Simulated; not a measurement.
# Ag4Sr4O4Bi, a composed functional: a self-consistent calculation at fixed positions

Program: an electronic-structure code (development build), plane waves with its own PAW datasets. The cell is a crystal's, with a point defect. It was generated, and needn't be a real material.

## Input

Lengths are in Å, energies in eV and positions fractional. Keys for the starting density, mixing and convergence are left out.

```yaml
crystal:
  lattice:
    - [0.050339, 0.003018, 5.132079]
    - [5.38682, -5.311315, 2.614827]
    - [5.293547, 5.268381, -2.51103]
  atoms:
    - { symbol: Ag, position: [0.165705, 0.996478, 0.312529] }
    - { symbol: Ag, position: [0.198965, 0.686814, 0.008557] }
    - { symbol: Ag, position: [0.8162, 0.9951, 0.686323] }
    - { symbol: Ag, position: [0.818534, 0.317963, 0.978148] }
    - { symbol: Sr, position: [0.500718, 0.65707, 0.665922] }
    - { symbol: Sr, position: [0.174373, 0.306424, 0.677093] }
    - { symbol: Sr, position: [0.526209, 0.330874, 0.344594] }
    - { symbol: Sr, position: [0.834948, 0.66541, 0.323304] }
    - { symbol: O, position: [0.021664, 0.325073, 0.313432] }
    - { symbol: O, position: [0.289725, 0.683924, 0.322731] }
    - { symbol: O, position: [0.998087, 0.691453, 0.690306] }
    - { symbol: O, position: [0.694468, 0.296482, 0.677942] }
    - { symbol: Bi, position: [0.663245, 0.019429, 0.981719] }
kpoints:
  mp_grid: { grid: [4, 3, 3], shift: [0.0, 0.5, 0.0] }
magnetization:
  spin_polarized: false
scf:
  occupations: { method: fermi_dirac }
  lower_state_search: "off"
hamiltonian:
  pseudopotentials: { kind: paw }
  xc: { exchange: r2scan, correlation: pbe }
basis:
  ecutwfc: 500
```

## Result

- Free energy: -59321.8563 eV per cell, -4563.2197 eV per atom (its zero depends on the PAW datasets)
- Energy extrapolated to zero smearing: -59321.7944 eV per cell
- Valence electrons: 155
- k-points at the start of the run: 19
- Spin: not polarised

Electrons near each atom are the smooth valence density's integral over a sphere (radii in Å: Ag 1.40, Sr 1.40, O 0.95, Bi 1.40). The spheres may overlap, only waves up to 11 Å⁻¹ are summed, and the values aren't ionic charges.

| Atom | Electrons |
|---|---|
| Ag 1 | 17.90 |
| Ag 2 | 17.90 |
| Ag 3 | 18.05 |
| Ag 4 | 17.99 |
| Sr 5 | 8.03 |
| Sr 6 | 8.05 |
| Sr 7 | 8.06 |
| Sr 8 | 8.06 |
| O 9 | 5.59 |
| O 10 | 5.62 |
| O 11 | 5.58 |
| O 12 | 5.64 |
| Bi 13 | 12.98 |

Long-wave Fourier components of the smooth valence density, as its integral over the cell times exp(-iG·r), in electrons:

| h k l | d, Å | Re | Im |
|---|---|---|---|
| 0 1 0 | 7.547 | 9.71 | -1.48 |
| 0 0 1 | 7.486 | 8.83 | 3.28 |
| 0 1 1 | 5.339 | 0.43 | 1.68 |
| 0 1 -1 | 5.291 | -7.73 | -2.95 |
| 1 1 0 | 4.661 | 31.9 | 10.6 |
| 1 0 0 | 4.620 | 20.8 | 9.86 |
| 1 1 -1 | 4.615 | 34.2 | 8.91 |
| 1 0 -1 | 4.590 | 29.9 | 10.7 |
| 0 2 0 | 3.774 | -8.33 | -2.20 |
| 0 0 2 | 3.743 | -8.03 | 5.04 |
| 1 2 0 | 3.529 | -18.0 | 13.3 |
| 1 1 1 | 3.518 | -11.6 | 5.20 |
| 1 2 -1 | 3.502 | -8.18 | 15.2 |
| 1 0 1 | 3.493 | -24.8 | 4.42 |

This state isn't known to be the ground state.
